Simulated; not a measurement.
# ZnDyCs2H4Mg, PBE: a self-consistent calculation at fixed positions

Program: an electronic-structure code (development build), plane waves with its own PAW datasets. The cell is a stack of two films. It was generated, and needn't be a real material.

## Input

Lengths are in Å, energies in eV and positions fractional. Keys for the starting density, mixing and convergence are left out.

```yaml
crystal:
  lattice:
    - [3.947435, 0.010914, 0.135958]
    - [0.012998, 4.688455, 0.006822]
    - [0.347202, 0.014628, 9.881056]
  atoms:
    - { symbol: Zn, position: [0.40566, 0.058403, 0.122332] }
    - { symbol: Dy, position: [0.918339, 0.5531, 0.118276] }
    - { symbol: Cs, position: [0.751641, 0.931891, 0.829171] }
    - { symbol: Cs, position: [0.751941, 0.950988, 0.404758] }
    - { symbol: H, position: [0.75072, 0.441006, 0.626488] }
    - { symbol: H, position: [0.254032, 0.950567, 0.616909] }
    - { symbol: Mg, position: [0.257784, 0.461015, 0.613733] }
    - { symbol: H, position: [0.259001, 0.462952, 0.411465] }
    - { symbol: H, position: [0.242179, 0.439853, 0.825163] }
kpoints:
  mp_grid: { grid: [5, 4, 2], shift: [0.0, 0.0, 0.0] }
magnetization:
  spin_polarized: false
scf:
  occupations: { method: fermi_dirac }
  lower_state_search: "off"
hamiltonian:
  pseudopotentials: { kind: paw }
  xc: pbe
basis:
  ecutwfc: 420
```

## Result

- Free energy: -27249.4042 eV per cell, -3027.7116 eV per atom (its zero depends on the PAW datasets)
- Energy extrapolated to zero smearing: -27248.9888 eV per cell
- Valence electrons: 64
- k-points at the start of the run: 22
- Spin: not polarised

Electrons near each atom are the smooth valence density's integral over a sphere (radii in Å: Zn 1.40, Dy 1.40, Cs 1.40, H 0.66, Mg 1.40). The spheres may overlap, only waves up to 11 Å⁻¹ are summed, and the values aren't ionic charges.

| Atom | Electrons |
|---|---|
| Zn 1 | 11.18 |
| Dy 2 | 17.87 |
| Cs 3 | 6.73 |
| Cs 4 | 6.73 |
| H 5 | 0.66 |
| H 6 | 0.62 |
| Mg 7 | 8.90 |
| H 8 | 0.62 |
| H 9 | 0.61 |

Long-wave Fourier components of the smooth valence density, as its integral over the cell times exp(-iG·r), in electrons:

| h k l | d, Å | Re | Im |
|---|---|---|---|
| 0 0 1 | 9.863 | 10.4 | -10.3 |
| 0 0 2 | 4.932 | 1.83 | -25.2 |
| 0 1 0 | 4.688 | -5.22 | 2.89 |
| 0 1 1 | 4.239 | 1.95 | 1.67 |
| 0 1 -1 | 4.230 | -1.08 | 3.17 |
| 1 0 0 | 3.940 | 4.59 | 1.34 |
| 1 0 1 | 3.750 | 9.09 | 2.90 |
| 1 0 -1 | 3.575 | -1.20 | 9.25 |
| 0 1 2 | 3.402 | -4.65 | 16.2 |
| 0 1 -2 | 3.393 | 0.25 | -16.7 |
| 0 0 3 | 3.288 | -12.9 | -14.8 |
| 1 0 2 | 3.188 | -9.38 | -5.04 |
| 1 1 0 | 3.024 | -24.1 | 8.51 |
| 1 -1 0 | 3.008 | -8.98 | -3.95 |

This state isn't known to be the ground state.
